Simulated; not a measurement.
# Cs4Si2Ho4, PBE: a self-consistent calculation at fixed positions

Program: an electronic-structure code (development build), plane waves with its own PAW datasets. The cell is a known structure type with other elements put in, then strained and with its atoms displaced. It was generated, and needn't be a real material.

## Input

Lengths are in Å, energies in eV and positions fractional. Keys for the starting density, mixing and convergence are left out.

```yaml
crystal:
  lattice:
    - [-0.008636, -0.036066, 6.476141]
    - [7.40901, -3.825868, 3.249943]
    - [7.46559, 3.916636, -3.269633]
  atoms:
    - { symbol: Cs, position: [0.330896, 0.019431, 0.68573] }
    - { symbol: Cs, position: [0.659269, 0.988224, 0.308511] }
    - { symbol: Cs, position: [0.1616, 0.684707, 0.019119] }
    - { symbol: Cs, position: [0.838412, 0.308837, 0.992828] }
    - { symbol: Si, position: [0.246531, 0.500441, 0.500531] }
    - { symbol: Si, position: [0.752754, 0.50391, 0.50443] }
    - { symbol: Ho, position: [0.343632, 0.736109, 0.440151] }
    - { symbol: Ho, position: [0.655993, 0.257211, 0.565637] }
    - { symbol: Ho, position: [0.159187, 0.427877, 0.743492] }
    - { symbol: Ho, position: [0.84131, 0.557472, 0.259759] }
kpoints:
  mp_grid: { grid: [4, 3, 3], shift: [0.5, 0.0, 0.5] }
magnetization:
  spin_polarized: false
scf:
  occupations: { method: fermi_dirac }
  lower_state_search: "off"
hamiltonian:
  pseudopotentials: { kind: paw }
  xc: pbe
basis:
  ecutwfc: 420
```

## Result

- Free energy: -69214.9031 eV per cell, -6921.4903 eV per atom (its zero depends on the PAW datasets)
- Energy extrapolated to zero smearing: -69213.4908 eV per cell
- Valence electrons: 128
- k-points at the start of the run: 18
- Spin: not polarised

Electrons near each atom are the smooth valence density's integral over a sphere (radii in Å: Cs 1.40, Si 1.40, Ho 1.40). The spheres may overlap, only waves up to 11 Å⁻¹ are summed, and the values aren't ionic charges.

| Atom | Electrons |
|---|---|
| Cs 1 | 6.70 |
| Cs 2 | 6.70 |
| Cs 3 | 6.70 |
| Cs 4 | 6.70 |
| Si 5 | 4.06 |
| Si 6 | 4.07 |
| Ho 7 | 19.33 |
| Ho 8 | 19.26 |
| Ho 9 | 19.32 |
| Ho 10 | 19.27 |

Long-wave Fourier components of the smooth valence density, as its integral over the cell times exp(-iG·r), in electrons:

| h k l | d, Å | Re | Im |
|---|---|---|---|
| 0 1 1 | 7.437 | 32.6 | 0.56 |
| 0 0 1 | 6.877 | -35.0 | 0.14 |
| 0 1 0 | 6.808 | -35.4 | -2.00 |
| 1 0 -1 | 5.943 | -1.41 | 0.50 |
| 1 1 0 | 5.932 | 1.03 | -0.54 |
| 1 1 -1 | 4.985 | -0.28 | 0.70 |
| 1 0 0 | 4.931 | -0.24 | -0.23 |
| 0 1 2 | 4.193 | -10.6 | 1.36 |
| 1 0 -2 | 4.160 | -30.7 | -1.04 |
| 0 2 1 | 4.146 | -10.4 | -1.12 |
| 1 2 0 | 4.122 | 30.2 | 3.22 |
| 1 1 1 | 4.121 | -32.9 | -0.58 |
| 1 -1 -1 | 4.098 | 32.2 | -1.63 |
| 1 -1 -2 | 3.942 | -2.00 | -0.43 |

This state isn't known to be the ground state.
